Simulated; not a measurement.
# Te3, a composed functional: a self-consistent calculation at fixed positions

Program: an electronic-structure code (development build), plane waves with its own PAW datasets. The cell matches entry 1533530 of the Crystallography Open Database, at 0.983 times its volume per atom.

## Input

Lengths are in Å, energies in eV and positions fractional. Keys for the starting density, mixing and convergence are left out.

```yaml
crystal:
  lattice:
    - [4.20937223, 2.35735184, 0.0]
    - [4.20937223, -2.35735184, 0.0]
    - [-0.12968815, 0.0, -3.93423849]
  atoms:
    - { symbol: Te, position: [0.324, 0.324, 0.325] }
    - { symbol: Te, position: [0.676, 0.676, 0.675] }
    - { symbol: Te, position: [0.0, 0.0, 0.0] }
kpoints:
  mp_grid: { grid: [5, 5, 5], shift: [0.0, 0.0, 0.5] }
magnetization:
  spin_polarized: false
scf:
  occupations: { method: gaussian, width: 0.2148 }
  lower_state_search: "off"
hamiltonian:
  pseudopotentials: { kind: paw }
  xc: { exchange: r2scan, correlation: pbesol }
basis:
  ecutwfc: 500
```

## Result

- Free energy: -21011.8158 eV per cell, -7003.9386 eV per atom (its zero depends on the PAW datasets)
- Energy extrapolated to zero smearing: -21011.8018 eV per cell
- Valence electrons: 48
- k-points at the start of the run: 39
- Spin: not polarised

Electrons near each atom are the smooth valence density's integral over a sphere (radii in Å: Te 1.40). The spheres may overlap, only waves up to 11 Å⁻¹ are summed, and the values aren't ionic charges.

| Atom | Electrons |
|---|---|
| Te 1 | 14.07 |
| Te 2 | 14.07 |
| Te 3 | 14.07 |

Long-wave Fourier components of the smooth valence density, as its integral over the cell times exp(-iG·r), in electrons:

| h k l | d, Å | Re | Im |
|---|---|---|---|
| 1 1 0 | 4.207 | -2.29 | 0.00 |
| 0 1 0 | 4.113 | 1.19 | 0.00 |
| 1 0 0 | 4.113 | 1.19 | 0.00 |
| 0 0 1 | 3.934 | 1.03 | 0.00 |
| 1 1 -1 | 2.922 | 1.04 | 0.00 |
| 0 1 -1 | 2.866 | 26.9 | 0.00 |
| 1 0 -1 | 2.866 | 26.9 | 0.00 |
| 1 1 1 | 2.828 | 26.3 | 0.00 |
| 0 1 1 | 2.820 | -1.63 | 0.00 |
| 1 0 1 | 2.820 | -1.63 | 0.00 |
| 1 2 0 | 2.410 | 22.4 | 0.00 |
| 2 1 0 | 2.410 | 22.4 | 0.00 |
| 1 -1 0 | 2.357 | 22.1 | 0.00 |
| 2 2 0 | 2.103 | 2.78 | 0.00 |

This state isn't known to be the ground state.
